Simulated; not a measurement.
# Li3PrAu2, PBE: a self-consistent calculation at fixed positions

Program: an electronic-structure code (development build), plane waves with its own PAW datasets. The cell is a known structure type with other elements put in, at an estimated volume. It was generated, and needn't be a real material.

## Input

Lengths are in Å, energies in eV and positions fractional. Keys for the starting density, mixing and convergence are left out.

```yaml
crystal:
  lattice:
    - [2.144955, 3.715167, 0.0]
    - [-2.144955, 3.715167, 0.0]
    - [0.0, 0.0, 6.833964]
  atoms:
    - { symbol: Li, position: [0.3333, 0.3334, 0.644] }
    - { symbol: Li, position: [0.6667, 0.6666, 0.356] }
    - { symbol: Li, position: [0.0, 0.0, 0.5] }
    - { symbol: Pr, position: [0.0, 0.0, 0.0] }
    - { symbol: Au, position: [0.3333, 0.3334, 0.25219] }
    - { symbol: Au, position: [0.6667, 0.6666, 0.74781] }
kpoints:
  mp_grid: { grid: [5, 5, 3], shift: [0.0, 0.0, 0.0] }
magnetization:
  spin_polarized: false
scf:
  occupations: { method: fermi_dirac, width: 0.011 }
  lower_state_search: "off"
hamiltonian:
  pseudopotentials: { kind: paw }
  xc: pbe
basis:
  ecutwfc: 420
```

## Result

- Free energy: -33849.2865 eV per cell, -5641.5478 eV per atom (its zero depends on the PAW datasets)
- Energy extrapolated to zero smearing: -33849.2810 eV per cell
- Valence electrons: 60
- k-points at the start of the run: 24
- Spin: not polarised

Electrons near each atom are the smooth valence density's integral over a sphere (radii in Å: Li 1.40, Pr 1.40, Au 1.40). The spheres may overlap, only waves up to 11 Å⁻¹ are summed, and the values aren't ionic charges.

| Atom | Electrons |
|---|---|
| Li 1 | 3.03 |
| Li 2 | 3.03 |
| Li 3 | 2.73 |
| Pr 4 | 10.42 |
| Au 5 | 17.92 |
| Au 6 | 17.92 |

Long-wave Fourier components of the smooth valence density, as its integral over the cell times exp(-iG·r), in electrons:

| h k l | d, Å | Re | Im |
|---|---|---|---|
| 0 0 1 | 6.834 | 4.37 | 0.00 |
| 0 1 0 | 3.715 | -6.56 | 0.00 |
| 1 0 0 | 3.715 | -6.54 | 0.00 |
| 1 1 0 | 3.715 | -6.54 | 0.00 |
| 0 0 2 | 3.417 | -18.4 | 0.00 |
| 0 1 1 | 3.264 | -13.4 | 0.00 |
| 0 1 -1 | 3.264 | 24.7 | 0.00 |
| 1 0 1 | 3.264 | -13.4 | 0.00 |
| 1 0 -1 | 3.264 | 24.7 | 0.00 |
| 1 1 1 | 3.264 | 24.7 | 0.00 |
| 1 1 -1 | 3.264 | -13.4 | 0.00 |
| 0 1 2 | 2.515 | 13.6 | 0.00 |
| 0 1 -2 | 2.515 | 18.4 | 0.00 |
| 1 0 2 | 2.515 | 13.6 | 0.00 |

This state isn't known to be the ground state.
